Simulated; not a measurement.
# O6Ti2Ni2, a composed functional: a self-consistent calculation at fixed positions

Program: an electronic-structure code (development build), plane waves with its own PAW datasets. The cell matches entry 1535271 of the Crystallography Open Database, at 0.967 times its volume per atom.

## Input

Lengths are in Å, energies in eV and positions fractional. Keys for the starting density, mixing and convergence are left out.

```yaml
crystal:
  lattice:
    - [5.38274567, 0.0, 0.0]
    - [3.07817301, 4.41574031, 0.0]
    - [3.07817301, 1.60649691, 4.11314753]
  atoms:
    - { symbol: O, position: [0.53, 0.925, 0.215] }
    - { symbol: O, position: [0.215, 0.53, 0.925] }
    - { symbol: O, position: [0.925, 0.215, 0.53] }
    - { symbol: O, position: [0.47, 0.075, 0.785] }
    - { symbol: O, position: [0.785, 0.47, 0.075] }
    - { symbol: O, position: [0.075, 0.785, 0.47] }
    - { symbol: Ti, position: [0.142, 0.142, 0.142] }
    - { symbol: Ti, position: [0.858, 0.858, 0.858] }
    - { symbol: Ni, position: [0.352, 0.352, 0.352] }
    - { symbol: Ni, position: [0.648, 0.648, 0.648] }
kpoints:
  mp_grid: { grid: [5, 5, 5], shift: [0.5, 0.5, 0.5] }
magnetization:
  spin_polarized: false
scf:
  occupations: { method: fermi_dirac }
  lower_state_search: "off"
hamiltonian:
  pseudopotentials: { kind: paw }
  xc: { exchange: r2scan, correlation: pbesol }
basis:
  ecutwfc: 500
```

## Result

- Free energy: -20135.1253 eV per cell, -2013.5125 eV per atom (its zero depends on the PAW datasets)
- Energy extrapolated to zero smearing: -20134.9825 eV per cell
- Valence electrons: 96
- k-points at the start of the run: 23
- Spin: not polarised

Electrons near each atom are the smooth valence density's integral over a sphere (radii in Å: O 0.95, Ti 1.40, Ni 1.38). The spheres may overlap, only waves up to 11 Å⁻¹ are summed, and the values aren't ionic charges.

| Atom | Electrons |
|---|---|
| O 1 | 5.87 |
| O 2 | 5.87 |
| O 3 | 5.87 |
| O 4 | 5.87 |
| O 5 | 5.87 |
| O 6 | 5.87 |
| Ti 7 | 13.66 |
| Ti 8 | 13.66 |
| Ni 9 | 17.19 |
| Ni 10 | 17.19 |

Long-wave Fourier components of the smooth valence density, as its integral over the cell times exp(-iG·r), in electrons:

| h k l | d, Å | Re | Im |
|---|---|---|---|
| 1 1 1 | 4.550 | -2.79 | 0.00 |
| 0 0 1 | 4.113 | -5.90 | 0.00 |
| 0 1 0 | 4.113 | -5.90 | 0.00 |
| 1 0 0 | 4.113 | -5.90 | 0.00 |
| 0 1 1 | 3.646 | -15.4 | 0.00 |
| 1 0 1 | 3.646 | -15.4 | 0.00 |
| 1 1 0 | 3.646 | -15.4 | 0.00 |
| 1 1 2 | 2.676 | -31.5 | 0.00 |
| 1 2 1 | 2.676 | -31.5 | 0.00 |
| 2 1 1 | 2.676 | -31.5 | 0.00 |
| 0 1 -1 | 2.490 | 25.4 | 0.00 |
| 1 0 -1 | 2.490 | 25.4 | 0.00 |
| 1 -1 0 | 2.490 | 25.4 | 0.00 |
| 1 2 2 | 2.307 | 0.12 | 0.00 |

This state isn't known to be the ground state.
